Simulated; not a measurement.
# Ni4Lu2, a composed functional: a self-consistent calculation at fixed positions

Program: an electronic-structure code (development build), plane waves with its own PAW datasets. The cell is a known structure type with other elements put in, at an estimated volume. It was generated, and needn't be a real material.

## Input

Lengths are in Å, energies in eV and positions fractional. Keys for the starting density, mixing and convergence are left out.

```yaml
crystal:
  lattice:
    - [0.0, 3.537278, 3.537278]
    - [3.537278, 0.0, 3.537278]
    - [3.537278, 3.537278, 0.0]
  atoms:
    - { symbol: Ni, position: [0.625, 0.625, 0.625] }
    - { symbol: Ni, position: [0.125, 0.625, 0.625] }
    - { symbol: Ni, position: [0.625, 0.625, 0.125] }
    - { symbol: Ni, position: [0.625, 0.125, 0.625] }
    - { symbol: Lu, position: [0.0, 0.0, 0.0] }
    - { symbol: Lu, position: [0.25, 0.25, 0.25] }
kpoints:
  mp_grid: { grid: [3, 3, 3], shift: [0, 0, 0] }
magnetization:
  spin_polarized: false
scf:
  occupations: { method: fermi_dirac }
hamiltonian:
  pseudopotentials: { kind: paw }
  xc:
    exchange: pbe
    correlation: pbe
    exx: { coeff: 0.329, omega: 0.225 }
basis:
  ecutwfc: 420
```

## Result

The hybrid ran on the mesh above. Its free energy and density were then corrected to a 5×5×5 mesh, by adding the change that a PBE run showed between the two meshes.

- Free energy: -52814.7507 eV per cell, -8802.4585 eV per atom (its zero depends on the PAW datasets)
- Valence electrons: 122
- k-points at the start of the run: 4
- Spin: not polarised

Electrons near each atom are the smooth valence density's integral over a sphere (radii in Å: Ni 1.38, Lu 1.40). The spheres may overlap, only waves up to 11 Å⁻¹ are summed, and the values aren't ionic charges.

| Atom | Electrons |
|---|---|
| Ni 1 | 17.88 |
| Ni 2 | 17.88 |
| Ni 3 | 17.88 |
| Ni 4 | 17.88 |
| Lu 5 | 22.86 |
| Lu 6 | 22.86 |

Long-wave Fourier components of the smooth valence density, as its integral over the cell times exp(-iG·r), in electrons:

| h k l | d, Å | Re | Im |
|---|---|---|---|
| 0 0 1 | 4.085 | -1.94 | 1.94 |
| 0 1 0 | 4.085 | -1.94 | 1.94 |
| 1 0 0 | 4.085 | -1.94 | 1.94 |
| 1 1 1 | 4.085 | -1.94 | -1.94 |
| 0 1 -1 | 2.501 | 30.4 | 0.00 |
| 1 0 -1 | 2.501 | 30.4 | 0.00 |
| 1 1 2 | 2.501 | 30.4 | 0.00 |
| 1 2 1 | 2.501 | 30.4 | 0.00 |
| 1 -1 0 | 2.501 | 30.4 | 0.00 |
| 2 1 1 | 2.501 | 30.4 | 0.00 |
| 0 1 2 | 2.133 | 29.1 | 29.1 |
| 0 2 1 | 2.133 | 29.1 | 29.1 |
| 1 0 2 | 2.133 | 29.1 | 29.1 |
| 1 1 -1 | 2.133 | 29.1 | -29.1 |

This state isn't known to be the ground state.
